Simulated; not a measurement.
# Cd6P3, a composed functional: a self-consistent calculation at fixed positions

Program: an electronic-structure code (development build), plane waves with its own PAW datasets. The cell is a crystal's, with a point defect. It was generated, and needn't be a real material.

## Input

Lengths are in Å, energies in eV and positions fractional. Keys for the starting density, mixing and convergence are left out.

```yaml
crystal:
  lattice:
    - [5.973772, 0.021004, 0.008385]
    - [0.021004, 5.988286, 0.004151]
    - [0.008385, 0.004151, 6.005117]
  atoms:
    - { symbol: Cd, position: [0.029292, 0.505069, 0.443738] }
    - { symbol: Cd, position: [0.019687, 0.49229, 0.969885] }
    - { symbol: Cd, position: [0.483244, 0.991349, 0.476324] }
    - { symbol: Cd, position: [0.012566, 0.020758, 0.52488] }
    - { symbol: Cd, position: [0.520411, 0.005856, 0.015246] }
    - { symbol: Cd, position: [0.515077, 0.497098, 0.98922] }
    - { symbol: P, position: [0.251785, 0.223505, 0.214129] }
    - { symbol: P, position: [0.267659, 0.775245, 0.716367] }
    - { symbol: P, position: [0.710969, 0.228861, 0.728786] }
kpoints:
  mp_grid: { grid: [3, 3, 3], shift: [0.0, 0.0, 0.0] }
magnetization:
  spin_polarized: false
scf:
  occupations: { method: cold, width: 0.0335 }
  lower_state_search: "off"
hamiltonian:
  pseudopotentials: { kind: paw }
  xc: { exchange: b88, correlation: lda }
basis:
  ecutwfc: 420
```

## Result

- Free energy: -52286.4987 eV per cell, -5809.6110 eV per atom (its zero depends on the PAW datasets)
- Energy extrapolated to zero smearing: -52286.4982 eV per cell
- Valence electrons: 135
- k-points at the start of the run: 14
- Spin: not polarised

Electrons near each atom are the smooth valence density's integral over a sphere (radii in Å: Cd 1.40, P 1.39). The spheres may overlap, only waves up to 11 Å⁻¹ are summed, and the values aren't ionic charges.

| Atom | Electrons |
|---|---|
| Cd 1 | 18.77 |
| Cd 2 | 18.77 |
| Cd 3 | 19.04 |
| Cd 4 | 18.93 |
| Cd 5 | 18.97 |
| Cd 6 | 18.81 |
| P 7 | 4.77 |
| P 8 | 4.73 |
| P 9 | 4.68 |

Long-wave Fourier components of the smooth valence density, as its integral over the cell times exp(-iG·r), in electrons:

| h k l | d, Å | Re | Im |
|---|---|---|---|
| 0 0 1 | 6.005 | 0.64 | 0.70 |
| 0 1 0 | 5.988 | 1.64 | -6.47 |
| 1 0 0 | 5.974 | -1.63 | -8.75 |
| 1 1 0 | 4.244 | -28.8 | -0.02 |
| 0 1 1 | 4.243 | -34.5 | -1.36 |
| 1 0 1 | 4.241 | -34.4 | 8.71 |
| 0 1 -1 | 4.237 | -30.1 | -2.28 |
| 1 0 -1 | 4.229 | -27.1 | 5.09 |
| 1 -1 0 | 4.214 | -34.7 | 3.79 |
| 1 1 1 | 3.471 | -1.28 | 20.5 |
| 1 1 -1 | 3.461 | -2.63 | -11.3 |
| 1 -1 1 | 3.451 | 1.09 | 2.16 |
| 1 -1 -1 | 3.448 | 0.53 | -2.09 |
| 0 0 2 | 3.002 | 69.9 | 10.7 |

This state isn't known to be the ground state.
